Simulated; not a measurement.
# Be2Li2P2, PBE: a self-consistent calculation at fixed positions

Program: an electronic-structure code (development build), plane waves with its own PAW datasets. The cell is strained, with displaced atoms. It was generated, and needn't be a real material.

## Input

Lengths are in Å, energies in eV and positions fractional. Keys for the starting density, mixing and convergence are left out.

```yaml
crystal:
  lattice:
    - [3.661594, 0.032571, -0.011826]
    - [0.032571, 3.660773, 0.030382]
    - [-0.019723, 0.050667, 6.076741]
  atoms:
    - { symbol: Be, position: [0.011082, 0.04761, 0.989997] }
    - { symbol: Be, position: [0.559177, 0.520858, 0.043518] }
    - { symbol: Li, position: [0.49336, 0.042232, 0.664666] }
    - { symbol: Li, position: [0.932625, 0.48833, 0.323221] }
    - { symbol: P, position: [0.531596, 0.016131, 0.182826] }
    - { symbol: P, position: [0.973147, 0.512653, 0.794726] }
kpoints:
  mp_grid: { grid: [5, 5, 3], shift: [0.5, 0.5, 0.0] }
magnetization:
  spin_polarized: false
scf:
  occupations: { method: fermi_dirac }
  lower_state_search: "off"
hamiltonian:
  pseudopotentials: { kind: paw }
  xc: pbe
basis:
  ecutwfc: 420
```

## Result

- Free energy: -2108.7859 eV per cell, -351.4643 eV per atom (its zero depends on the PAW datasets)
- Energy extrapolated to zero smearing: -2108.7859 eV per cell
- Valence electrons: 20
- k-points at the start of the run: 38
- Spin: not polarised

Electrons near each atom are the smooth valence density's integral over a sphere (radii in Å: Be 1.31, Li 1.40, P 1.39). The spheres may overlap, only waves up to 11 Å⁻¹ are summed, and the values aren't ionic charges.

| Atom | Electrons |
|---|---|
| Be 1 | 2.40 |
| Be 2 | 2.53 |
| Li 3 | 2.65 |
| Li 4 | 2.81 |
| P 5 | 4.96 |
| P 6 | 4.73 |

Long-wave Fourier components of the smooth valence density, as the integral over the cell of the density times exp(-iG·r), in electrons:

| h k l | d, Å | Re | Im |
|---|---|---|---|
| 0 0 1 | 6.076 | 3.24 | -0.15 |
| 1 0 0 | 3.661 | -0.13 | 2.05 |
| 0 1 0 | 3.660 | -0.10 | -0.91 |
| 0 1 1 | 3.159 | 0.16 | -0.27 |
| 1 0 -1 | 3.145 | -0.90 | -0.67 |
| 1 0 1 | 3.127 | 0.93 | 0.97 |
| 0 1 -1 | 3.112 | 0.16 | 0.46 |
| 0 0 2 | 3.038 | -3.80 | -0.77 |
| 1 1 0 | 2.612 | -4.97 | -0.55 |
| 1 -1 0 | 2.566 | -4.87 | -1.28 |
| 1 1 1 | 2.406 | 0.57 | -0.20 |
| 1 1 -1 | 2.393 | 1.94 | 0.18 |
| 1 -1 -1 | 2.377 | 1.12 | 0.48 |
| 0 1 2 | 2.357 | 0.07 | -3.39 |

This state isn't known to be the ground state.
